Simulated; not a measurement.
# NiO, r2SCAN with spin-orbit coupling: a self-consistent calculation at fixed positions

Program: an electronic-structure code (development build), plane waves with its own PAW datasets. The cell is strained, with displaced atoms. It was generated, and needn't be a real material.

## Input

Lengths are in Å, energies in eV and positions fractional. Keys for the starting density, mixing and convergence are left out.

```yaml
crystal:
  lattice:
    - [-0.050236, 2.053513, 2.061536]
    - [2.051156, -0.045763, 2.057064]
    - [2.070676, 2.06856, -0.065283]
  atoms:
    - { symbol: Ni, position: [0.95525, 0.985558, 0.072879], spin: 2, spin_axis: [0.3959, 0.82556, 0.40215] }
    - { symbol: O, position: [0.48812, 0.526714, 0.490808] }
kpoints:
  mp_grid: { grid: [7, 7, 7], shift: [0.0, 0.5, 0.5] }
magnetization:
  noncollinear: true
  spin_orbit: true
scf:
  occupations: { method: fermi_dirac }
hamiltonian:
  pseudopotentials: { kind: paw_fr }
  xc: r2scan
basis:
  ecutwfc: 500
```

## Result

- Free energy: -6411.7843 eV per cell, -3205.8921 eV per atom (its zero depends on the PAW datasets)
- Energy extrapolated to zero smearing: -6411.7842 eV per cell
- Valence electrons: 24
- k-points at the start of the run: 343
- Spin: spinor wavefunctions
- Total spin moment of the cell: about (0.8, 1.6, 0.8) μB

Electrons near each atom are the smooth valence density's integral over a sphere (radii in Å: Ni 1.38, O 0.95). The spheres may overlap, only waves up to 11 Å⁻¹ are summed, and the values aren't ionic charges. The spin moments are the program's own, under a smooth weight round each atom that overlaps its neighbours', so an atom can show some of a neighbour's spin and they needn't add up to the total.

| Atom | Electrons | Spin moment (x, y, z), μB |
|---|---|---|
| Ni 1 | 17.75 | 0.66, 1.39, 0.68 |
| O 2 | 5.77 | 0.21, 0.44, 0.21 |

Long-wave Fourier components of the smooth valence density, as its integral over the cell times exp(-iG·r), in electrons:

| h k l | d, Å | Re | Im |
|---|---|---|---|
| 0 0 1 | 2.448 | 7.01 | -5.60 |
| 1 0 0 | 2.425 | 7.77 | 3.07 |
| 0 1 0 | 2.418 | 8.23 | 1.74 |
| 1 1 1 | 2.348 | 8.08 | -0.89 |
| 1 1 0 | 2.090 | 13.3 | 3.66 |
| 0 1 1 | 2.085 | 13.3 | -4.25 |
| 1 0 1 | 2.083 | 13.8 | -1.49 |
| 1 0 -1 | 1.502 | 7.65 | 5.36 |
| 0 1 -1 | 1.498 | 8.47 | 3.71 |
| 1 -1 0 | 1.485 | 9.37 | 1.90 |
| 1 1 2 | 1.462 | 8.23 | -3.92 |
| 2 1 1 | 1.454 | 9.12 | 1.54 |
| 1 2 1 | 1.452 | 9.21 | -0.30 |
| 1 1 -1 | 1.280 | 3.10 | 4.83 |

This state isn't known to be the ground state.
